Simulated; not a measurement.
# Nd2Mn4Si4, r2SCAN: a self-consistent calculation at fixed positions

Program: an electronic-structure code (development build), plane waves with its own PAW datasets. The cell is a slab in vacuum. It was generated, and needn't be a real material.

## Input

Lengths are in Å, energies in eV and positions fractional. Keys for the starting density, mixing and convergence are left out.

```yaml
crystal:
  lattice:
    - [8.590496, 0.0, 0.0]
    - [1.106944, -4.007302, 0.0]
    - [0.0, 0.0, 16.151732]
  atoms:
    - { symbol: Nd, position: [0.218764, 0.889763, 0.094837] }
    - { symbol: Nd, position: [0.587825, 0.725204, 0.256953] }
    - { symbol: Mn, position: [0.790694, 0.096066, 0.130525] }
    - { symbol: Mn, position: [0.178612, 0.932845, 0.302521] }
    - { symbol: Mn, position: [0.62192, 0.714645, 0.048224] }
    - { symbol: Mn, position: [0.008049, 0.522812, 0.22001] }
    - { symbol: Si, position: [0.48878, 0.300616, 0.100128] }
    - { symbol: Si, position: [0.920194, 0.059818, 0.280986] }
    - { symbol: Si, position: [0.923473, 0.520851, 0.065639] }
    - { symbol: Si, position: [0.314445, 0.36306, 0.24456] }
kpoints:
  mp_grid: { grid: [2, 5, 1], shift: [0.5, 0.0, 0.0] }
magnetization:
  spin_polarized: false
scf:
  occupations: { method: fermi_dirac }
  lower_state_search: standard
hamiltonian:
  pseudopotentials: { kind: paw }
  xc: r2scan
basis:
  ecutwfc: 500
```

## Result

- Free energy: -32849.4814 eV per cell, -3284.9481 eV per atom (its zero depends on the PAW datasets)
- Energy extrapolated to zero smearing: -32848.8904 eV per cell
- Valence electrons: 104
- k-points at the start of the run: 5
- Spin: not polarised

Electrons near each atom are the smooth valence density's integral over a sphere (radii in Å: Nd 1.40, Mn 1.40, Si 1.40). The spheres may overlap, only waves up to 11 Å⁻¹ are summed, and the values aren't ionic charges.

| Atom | Electrons |
|---|---|
| Nd 1 | 11.44 |
| Nd 2 | 11.42 |
| Mn 3 | 14.29 |
| Mn 4 | 14.42 |
| Mn 5 | 14.24 |
| Mn 6 | 14.44 |
| Si 7 | 3.33 |
| Si 8 | 3.50 |
| Si 9 | 3.19 |
| Si 10 | 3.30 |

Long-wave Fourier components of the smooth valence density, as its integral over the cell times exp(-iG·r), in electrons:

| h k l | d, Å | Re | Im |
|---|---|---|---|
| 0 0 1 | 16.152 | 38.8 | -76.3 |
| 1 0 0 | 8.280 | 7.05 | 4.32 |
| 0 0 2 | 8.076 | -24.7 | -33.9 |
| 1 0 1 | 7.369 | -6.04 | 2.34 |
| 1 0 -1 | 7.369 | -3.62 | 24.4 |
| 1 0 2 | 5.782 | -0.48 | 9.65 |
| 1 0 -2 | 5.782 | -30.5 | 9.53 |
| 0 0 3 | 5.384 | 1.81 | -0.27 |
| 1 0 3 | 4.514 | 0.35 | 0.63 |
| 1 0 -3 | 4.514 | -18.3 | -19.3 |
| 2 0 0 | 4.140 | -6.72 | -22.8 |
| 1 1 0 | 4.055 | 3.43 | -18.0 |
| 0 0 4 | 4.038 | 8.04 | -25.0 |
| 2 0 1 | 4.011 | -21.6 | -3.52 |

This state isn't known to be the ground state.
